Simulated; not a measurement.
# RuZr, PBEsol with spin-orbit coupling: a self-consistent calculation at fixed positions

Program: an electronic-structure code (development build), plane waves with its own PAW datasets. The cell matches entry 1527321 of the Crystallography Open Database, at 0.974 times its volume per atom.

## Input

Lengths are in Å, energies in eV and positions fractional. Keys for the starting density, mixing and convergence are left out.

```yaml
crystal:
  lattice:
    - [3.22473148, 0.0, 0.0]
    - [0.0, 3.22473148, 0.0]
    - [0.0, 0.0, 3.22473148]
  atoms:
    - { symbol: Ru, position: [0.0, 0.0, 0.0], spin: 2, spin_axis: [0.0, 0.0, 1.0] }
    - { symbol: Zr, position: [0.5, 0.5, 0.5] }
kpoints:
  mp_grid: { grid: [6, 6, 6], shift: [0.0, 0.0, 0.0] }
magnetization:
  noncollinear: true
  spin_orbit: true
scf:
  occupations: { method: fermi_dirac, width: 0.0198 }
hamiltonian:
  pseudopotentials: { kind: paw_fr }
  xc: pbesol
basis:
  ecutwfc: 420
```

## Result

- Free energy: -9948.7380 eV per cell, -4974.3690 eV per atom (its zero depends on the PAW datasets)
- Energy extrapolated to zero smearing: -9948.7367 eV per cell
- Valence electrons: 28
- k-points at the start of the run: 40
- Spin: spinor wavefunctions
- Total spin moment of the cell: about (0.0, 0.0, 0.0) μB

Electrons near each atom are the smooth valence density's integral over a sphere (radii in Å: Ru 1.40, Zr 1.40). The spheres may overlap, only waves up to 11 Å⁻¹ are summed, and the values aren't ionic charges. The spin moments are the program's own, under a smooth weight round each atom that overlaps its neighbours', so an atom can show some of a neighbour's spin and they needn't add up to the total.

| Atom | Electrons | Spin moment (x, y, z), μB |
|---|---|---|
| Ru 1 | 15.29 | 0.00, 0.00, 0.01 |
| Zr 2 | 10.28 | 0.00, 0.00, 0.00 |

Long-wave Fourier components of the smooth valence density, as its integral over the cell times exp(-iG·r), in electrons:

| h k l | d, Å | Re | Im |
|---|---|---|---|
| 0 0 1 | 3.225 | 3.87 | 0.00 |
| 0 1 0 | 3.225 | 3.87 | 0.00 |
| 1 0 0 | 3.225 | 3.87 | 0.00 |
| 0 1 1 | 2.280 | 11.0 | 0.00 |
| 0 1 -1 | 2.280 | 11.0 | 0.00 |
| 1 0 1 | 2.280 | 11.0 | 0.00 |
| 1 0 -1 | 2.280 | 11.0 | 0.00 |
| 1 1 0 | 2.280 | 11.0 | 0.00 |
| 1 -1 0 | 2.280 | 11.0 | 0.00 |
| 1 1 1 | 1.862 | 2.31 | 0.00 |
| 1 1 -1 | 1.862 | 2.31 | 0.00 |
| 1 -1 1 | 1.862 | 2.31 | 0.00 |
| 1 -1 -1 | 1.862 | 2.31 | 0.00 |
| 0 0 2 | 1.612 | 5.49 | 0.00 |

This state isn't known to be the ground state.
